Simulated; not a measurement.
# F6CuSn, r2SCAN +U: a self-consistent calculation at fixed positions

Program: an electronic-structure code (development build), plane waves with its own PAW datasets. The cell is a slab in vacuum. It was generated, and needn't be a real material.

## Input

Lengths are in Å, energies in eV and positions fractional. Keys for the starting density, mixing and convergence are left out.

```yaml
crystal:
  lattice:
    - [9.520403, 0.0, 0.0]
    - [-1.500662, -4.850133, 0.0]
    - [0.0, 0.0, 11.938735]
  atoms:
    - { symbol: F, position: [0.397379, 0.859341, 0.091957] }
    - { symbol: F, position: [0.897358, 0.984347, 0.130736] }
    - { symbol: F, position: [0.400542, 0.326019, 0.175519] }
    - { symbol: F, position: [0.158801, 0.849872, 0.141848] }
    - { symbol: F, position: [0.676106, 0.747365, 0.087705] }
    - { symbol: F, position: [0.153956, 0.366094, 0.066846] }
    - { symbol: Cu, position: [0.792742, 0.343535, 0.105624], spin: 1.0 }
    - { symbol: Sn, position: [0.053224, 0.906701, 0.02349] }
kpoints:
  mp_grid: { grid: [2, 4, 1], shift: [0.5, 0.5, 0.0] }
magnetization:
  spin_polarized: true
scf:
  occupations: { method: fermi_dirac, width: 0.0174 }
hamiltonian:
  pseudopotentials: { kind: paw }
  xc: r2scan
  hubbard:
    projectors: all-electron-ortho-atomic
    sites: [{ species: Cu, l: d, u_eff: 6.71 }]
basis:
  ecutwfc: 500
```

## Result

- Free energy: -17514.6938 eV per cell, -2189.3367 eV per atom (its zero depends on the PAW datasets)
- Energy extrapolated to zero smearing: -17514.6919 eV per cell
- Valence electrons: 75
- k-points at the start of the run: 4
- Spin: collinear
- Total spin moment of the cell: about 3.0 μB

Electrons near each atom are the smooth valence density's integral over a sphere (radii in Å: F 0.96, Cu 1.40, Sn 1.40). The spheres may overlap, only waves up to 11 Å⁻¹ are summed, and the values aren't ionic charges. The spin moments are the program's own, from other spheres that don't overlap.

| Atom | Electrons | Spin moment, μB |
|---|---|---|
| F 1 | 6.31 | 0.89 |
| F 2 | 6.65 | 0.17 |
| F 3 | 6.29 | 0.93 |
| F 4 | 6.77 | 0.10 |
| F 5 | 6.43 | 0.58 |
| F 6 | 6.60 | 0.16 |
| Cu 7 | 17.71 | 0.00 |
| Sn 8 | 12.44 | 0.01 |

Eigenvalues of the Hubbard occupation matrices (spin up; spin down):

- Cu 7 3d: 0.99 1.00 1.00 1.00 1.00; 0.99 1.00 1.00 1.00 1.00

Long-wave Fourier components of the smooth valence density, as its integral over the cell times exp(-iG·r), in electrons:

| h k l | d, Å | Re | Im |
|---|---|---|---|
| 0 0 1 | 11.939 | 57.8 | -40.3 |
| 1 0 0 | 9.095 | 15.9 | 3.87 |
| 1 0 1 | 7.235 | 18.7 | -0.08 |
| 1 0 -1 | 7.235 | 11.5 | 7.26 |
| 0 0 2 | 5.969 | 19.6 | -55.5 |
| 1 0 2 | 4.990 | 19.9 | -6.22 |
| 1 0 -2 | 4.990 | 4.01 | 8.40 |
| 1 -1 0 | 4.927 | 0.76 | -8.67 |
| 0 1 0 | 4.850 | 6.42 | -1.23 |
| 1 -1 1 | 4.554 | -4.39 | -4.50 |
| 1 -1 -1 | 4.554 | 4.15 | -6.96 |
| 2 0 0 | 4.548 | -9.14 | 3.13 |
| 0 1 1 | 4.494 | 1.75 | 0.16 |
| 0 1 -1 | 4.494 | 10.0 | 2.08 |

This state isn't known to be the ground state.
